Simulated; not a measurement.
# TiS2Li, LDA: a self-consistent calculation at fixed positions

Program: an electronic-structure code (development build), plane waves with its own PAW datasets. The cell is strained, with displaced atoms. It was generated, and needn't be a real material.

## Input

Lengths are in Å, energies in eV and positions fractional. Keys for the starting density, mixing and convergence are left out.

```yaml
crystal:
  lattice:
    - [3.330055, 0.006187, 0.003028]
    - [-1.659669, 2.878618, -0.009151]
    - [0.005064, -0.014747, 5.586651]
  atoms:
    - { symbol: Ti, position: [0.980881, 0.985549, 5.3e-05], spin: 1, spin_axis: [1.0, 0.0, 0.0] }
    - { symbol: S, position: [0.290213, 0.614557, 0.236804] }
    - { symbol: S, position: [0.656171, 0.350984, 0.738615] }
    - { symbol: Li, position: [0.070428, 0.04499, 0.497521] }
kpoints:
  mp_grid: { grid: [6, 6, 3], shift: [0.0, 0.5, 0.0] }
magnetization:
  noncollinear: true
  spin_orbit: false
  spin_spiral: { q: [0.125, 0.0, 0.0] }
scf:
  occupations: { method: fermi_dirac, width: 0.0695 }
hamiltonian:
  pseudopotentials: { kind: paw }
  xc: lda
basis:
  ecutwfc: 420
```

## Result

- Free energy: -4396.7655 eV per cell, -1099.1914 eV per atom (its zero depends on the PAW datasets)
- Energy extrapolated to zero smearing: -4396.7508 eV per cell
- Valence electrons: 27
- k-points at the start of the run: 54
- Spin: spinor wavefunctions, with every site's spin moment under 0.01 μB

Electrons near each atom are the smooth valence density's integral over a sphere (radii in Å: Ti 1.40, S 1.32, Li 1.40). The spheres may overlap, only waves up to 11 Å⁻¹ are summed, and the values aren't ionic charges.

| Atom | Electrons |
|---|---|
| Ti 1 | 11.48 |
| S 2 | 5.65 |
| S 3 | 5.57 |
| Li 4 | 3.57 |

Long-wave Fourier components of the smooth valence density, as its integral over the cell times exp(-iG·r), in electrons:

| h k l | d, Å | Re | Im |
|---|---|---|---|
| 0 0 1 | 5.587 | 7.67 | -0.03 |
| 1 0 0 | 2.888 | 6.73 | -0.31 |
| 0 1 0 | 2.882 | 5.49 | -0.26 |
| 1 -1 0 | 2.879 | 6.97 | -0.21 |
| 0 0 2 | 2.793 | 4.02 | -0.69 |
| 1 0 -1 | 2.567 | 8.31 | 1.88 |
| 0 1 -1 | 2.567 | 1.83 | 1.00 |
| 1 0 1 | 2.564 | 1.33 | 0.61 |
| 1 -1 1 | 2.563 | 8.18 | 0.93 |
| 0 1 1 | 2.555 | 7.38 | 1.57 |
| 1 -1 -1 | 2.555 | 1.11 | 0.55 |
| 0 1 -2 | 2.011 | 7.32 | -0.07 |
| 1 -1 2 | 2.009 | 6.99 | 0.09 |
| 1 0 -2 | 2.009 | 6.84 | -0.09 |

This state isn't known to be the ground state.
